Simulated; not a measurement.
# MnCl4, a composed functional: a self-consistent calculation at fixed positions

Program: an electronic-structure code (development build), plane waves with its own PAW datasets. The system is an isolated atom, molecule or cluster in a periodic box.

## Input

Lengths are in Å, energies in eV and positions fractional. Keys for the starting density, mixing and convergence are left out.

```yaml
crystal:
  lattice:
    - [9.744527, 0.0, 0.0]
    - [0.0, 9.744527, 0.0]
    - [0.0, 0.0, 9.744527]
  atoms:
    - { symbol: Mn, position: [0.5, 0.5, 0.5], spin: 4.5 }
    - { symbol: Cl, position: [0.637175002, 0.637175002, 0.637175002] }
    - { symbol: Cl, position: [0.637175002, 0.362824998, 0.362824998] }
    - { symbol: Cl, position: [0.362824998, 0.637175002, 0.362824998] }
    - { symbol: Cl, position: [0.362824998, 0.362824998, 0.637175002] }
kpoints:
  mp_grid: { grid: [1, 1, 1], shift: [0.0, 0.0, 0.0] }
magnetization:
  spin_polarized: true
scf:
  occupations: { method: fermi_dirac }
hamiltonian:
  pseudopotentials: { kind: paw }
  xc: { exchange: { b88: 0.22, rpw86: 0.78 }, correlation: vwn5 }
basis:
  ecutwfc: 420
```

## Result

- Free energy: -8393.5173 eV per cell, -1678.7035 eV per atom (its zero depends on the PAW datasets)
- Energy extrapolated to zero smearing: -8393.4203 eV per cell
- Valence electrons: 43
- k-points at the start of the run: 1
- Spin: collinear
- Total spin moment of the cell: about 3.0 μB

Electrons near each atom are the smooth valence density's integral over a sphere (radii in Å: Mn 1.40, Cl 1.28). The spheres may overlap, only waves up to 11 Å⁻¹ are summed, and the values aren't ionic charges. The spin moments are the program's own, from other spheres that don't overlap.

| Atom | Electrons | Spin moment, μB |
|---|---|---|
| Mn 1 | 14.10 | 2.89 |
| Cl 2 | 6.07 | -0.03 |
| Cl 3 | 6.07 | -0.03 |
| Cl 4 | 6.07 | -0.03 |
| Cl 5 | 6.07 | -0.03 |

Long-wave Fourier components of the smooth valence density, as its integral over the cell times exp(-iG·r), in electrons:

| h k l | d, Å | Re | Im |
|---|---|---|---|
| 0 0 1 | 9.745 | -31.3 | 0.00 |
| 0 1 0 | 9.745 | -31.3 | 0.00 |
| 1 0 0 | 9.745 | -31.3 | 0.00 |
| 0 1 1 | 6.890 | 23.9 | 0.00 |
| 0 1 -1 | 6.890 | 23.9 | 0.00 |
| 1 0 1 | 6.890 | 23.9 | 0.00 |
| 1 0 -1 | 6.890 | 23.9 | 0.00 |
| 1 1 0 | 6.890 | 23.9 | 0.00 |
| 1 -1 0 | 6.890 | 23.9 | 0.00 |
| 1 1 1 | 5.626 | -19.3 | -9.97 |
| 1 1 -1 | 5.626 | -19.3 | 9.97 |
| 1 -1 1 | 5.626 | -19.3 | 9.97 |
| 1 -1 -1 | 5.626 | -19.3 | -9.97 |
| 0 0 2 | 4.872 | 9.33 | 0.00 |

This state isn't known to be the ground state.
